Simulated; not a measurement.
# Rh3In2Er, r2SCAN: a self-consistent calculation at fixed positions

Program: an electronic-structure code (development build), plane waves with its own PAW datasets. The cell is a known structure type with other elements put in, at an estimated volume. It was generated, and needn't be a real material.

## Input

Lengths are in Å, energies in eV and positions fractional. Keys for the starting density, mixing and convergence are left out.

```yaml
crystal:
  lattice:
    - [6.11272, 0.0, 0.0]
    - [3.05636, -5.296545, 0.0]
    - [0.055465, 0.0, -3.538966]
  atoms:
    - { symbol: Rh, position: [0.5, 0.5, 0.5] }
    - { symbol: Rh, position: [0.0, 0.5, 0.5] }
    - { symbol: In, position: [0.336, 0.328, 0.0] }
    - { symbol: In, position: [0.664, 0.672, 0.0] }
    - { symbol: Er, position: [0.0, 0.0, 0.0] }
    - { symbol: Rh, position: [0.5, 0.0, 0.5] }
kpoints:
  mp_grid: { grid: [4, 4, 5], shift: [0.0, 0.0, 0.5] }
magnetization:
  spin_polarized: false
scf:
  occupations: { method: fermi_dirac }
  lower_state_search: standard
hamiltonian:
  pseudopotentials: { kind: paw }
  xc: r2scan
basis:
  ecutwfc: 500
```

## Result

- Free energy: -42567.3355 eV per cell, -7094.5559 eV per atom (its zero depends on the PAW datasets)
- Energy extrapolated to zero smearing: -42567.1002 eV per cell
- Valence electrons: 99
- k-points at the start of the run: 27
- Spin: not polarised

Electrons near each atom are the smooth valence density's integral over a sphere (radii in Å: Rh 1.40, In 1.40, Er 1.40). The spheres may overlap, only waves up to 11 Å⁻¹ are summed, and the values aren't ionic charges.

| Atom | Electrons |
|---|---|
| Rh 1 | 16.46 |
| Rh 2 | 16.46 |
| In 3 | 12.10 |
| In 4 | 12.10 |
| Er 5 | 19.79 |
| Rh 6 | 16.52 |

Long-wave Fourier components of the smooth valence density, as its integral over the cell times exp(-iG·r), in electrons:

| h k l | d, Å | Re | Im |
|---|---|---|---|
| 0 1 0 | 5.296 | -5.95 | 0.00 |
| 1 0 0 | 5.294 | -6.88 | 0.00 |
| 1 1 0 | 5.294 | -6.88 | 0.00 |
| 0 0 1 | 3.539 | -3.34 | 0.00 |
| 1 2 0 | 3.058 | 19.0 | 0.00 |
| 1 -1 0 | 3.058 | 19.0 | 0.00 |
| 2 1 0 | 3.056 | 19.0 | 0.00 |
| 1 0 1 | 2.961 | 17.3 | 0.00 |
| 1 1 1 | 2.961 | 17.3 | 0.00 |
| 0 1 1 | 2.943 | 17.9 | 0.00 |
| 0 1 -1 | 2.943 | 17.9 | 0.00 |
| 1 0 -1 | 2.924 | 17.2 | 0.00 |
| 1 1 -1 | 2.924 | 17.2 | 0.00 |
| 0 2 0 | 2.648 | 34.5 | 0.00 |

This state isn't known to be the ground state.
